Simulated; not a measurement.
# Mg6In6, a composed functional: a self-consistent calculation at fixed positions

Program: an electronic-structure code (development build), plane waves with its own PAW datasets. The cell is a slab in vacuum. It was generated, and needn't be a real material.

## Input

Lengths are in Å, energies in eV and positions fractional. Keys for the starting density, mixing and convergence are left out.

```yaml
crystal:
  lattice:
    - [4.535342, 0.0, 0.0]
    - [-0.017629, 4.714533, 0.0]
    - [0.0, 0.0, 22.393566]
  atoms:
    - { symbol: Mg, position: [0.976884, 0.477862, 0.04813] }
    - { symbol: Mg, position: [0.996322, 0.510443, 0.255094] }
    - { symbol: Mg, position: [0.021268, 0.550877, 0.451857] }
    - { symbol: Mg, position: [0.50876, 0.005869, 0.052985] }
    - { symbol: Mg, position: [0.502452, 0.014141, 0.249399] }
    - { symbol: Mg, position: [0.51945, 0.026309, 0.455459] }
    - { symbol: In, position: [0.018155, 0.039082, 0.148286] }
    - { symbol: In, position: [0.005593, 0.97461, 0.344708] }
    - { symbol: In, position: [0.983902, 0.015175, 0.555874] }
    - { symbol: In, position: [0.451421, 0.491278, 0.157217] }
    - { symbol: In, position: [0.519486, 0.517747, 0.349162] }
    - { symbol: In, position: [0.497538, 0.519477, 0.556219] }
kpoints:
  mp_grid: { grid: [4, 4, 1], shift: [0.0, 0.5, 0.0] }
magnetization:
  spin_polarized: false
scf:
  occupations: { method: gaussian, width: 0.0582 }
  lower_state_search: "off"
hamiltonian:
  pseudopotentials: { kind: paw }
  xc: { exchange: rpw86, correlation: vwn5 }
basis:
  ecutwfc: 420
```

## Result

- Free energy: -45889.8345 eV per cell, -3824.1529 eV per atom (its zero depends on the PAW datasets)
- Energy extrapolated to zero smearing: -45889.8311 eV per cell
- Valence electrons: 138
- k-points at the start of the run: 8
- Spin: not polarised

Electrons near each atom are the smooth valence density's integral over a sphere (radii in Å: Mg 1.40, In 1.40). The spheres may overlap, only waves up to 11 Å⁻¹ are summed, and the values aren't ionic charges.

| Atom | Electrons |
|---|---|
| Mg 1 | 8.79 |
| Mg 2 | 8.89 |
| Mg 3 | 8.85 |
| Mg 4 | 8.81 |
| Mg 5 | 8.87 |
| Mg 6 | 8.84 |
| In 7 | 11.53 |
| In 8 | 11.53 |
| In 9 | 11.41 |
| In 10 | 11.53 |
| In 11 | 11.51 |
| In 12 | 11.40 |

Long-wave Fourier components of the smooth valence density, as the integral over the cell of the density times exp(-iG·r), in electrons:

| h k l | d, Å | Re | Im |
|---|---|---|---|
| 0 0 1 | 22.394 | -24.5 | -64.9 |
| 0 0 2 | 11.197 | 14.1 | -16.3 |
| 0 0 3 | 7.465 | -11.8 | -2.41 |
| 0 0 4 | 5.598 | -0.12 | -23.1 |
| 0 1 0 | 4.715 | 0.05 | -0.40 |
| 0 1 1 | 4.613 | -0.04 | -5.87 |
| 0 1 -1 | 4.613 | 0.97 | -6.42 |
| 1 0 0 | 4.535 | 0.32 | -0.49 |
| 0 0 5 | 4.479 | 0.09 | 9.44 |
| 1 0 1 | 4.445 | -1.56 | -2.12 |
| 1 0 -1 | 4.445 | 2.87 | -1.77 |
| 0 1 2 | 4.345 | -5.79 | -1.33 |
| 0 1 -2 | 4.345 | 7.59 | 1.68 |
| 1 0 2 | 4.204 | -2.56 | 3.35 |

This state isn't known to be the ground state.
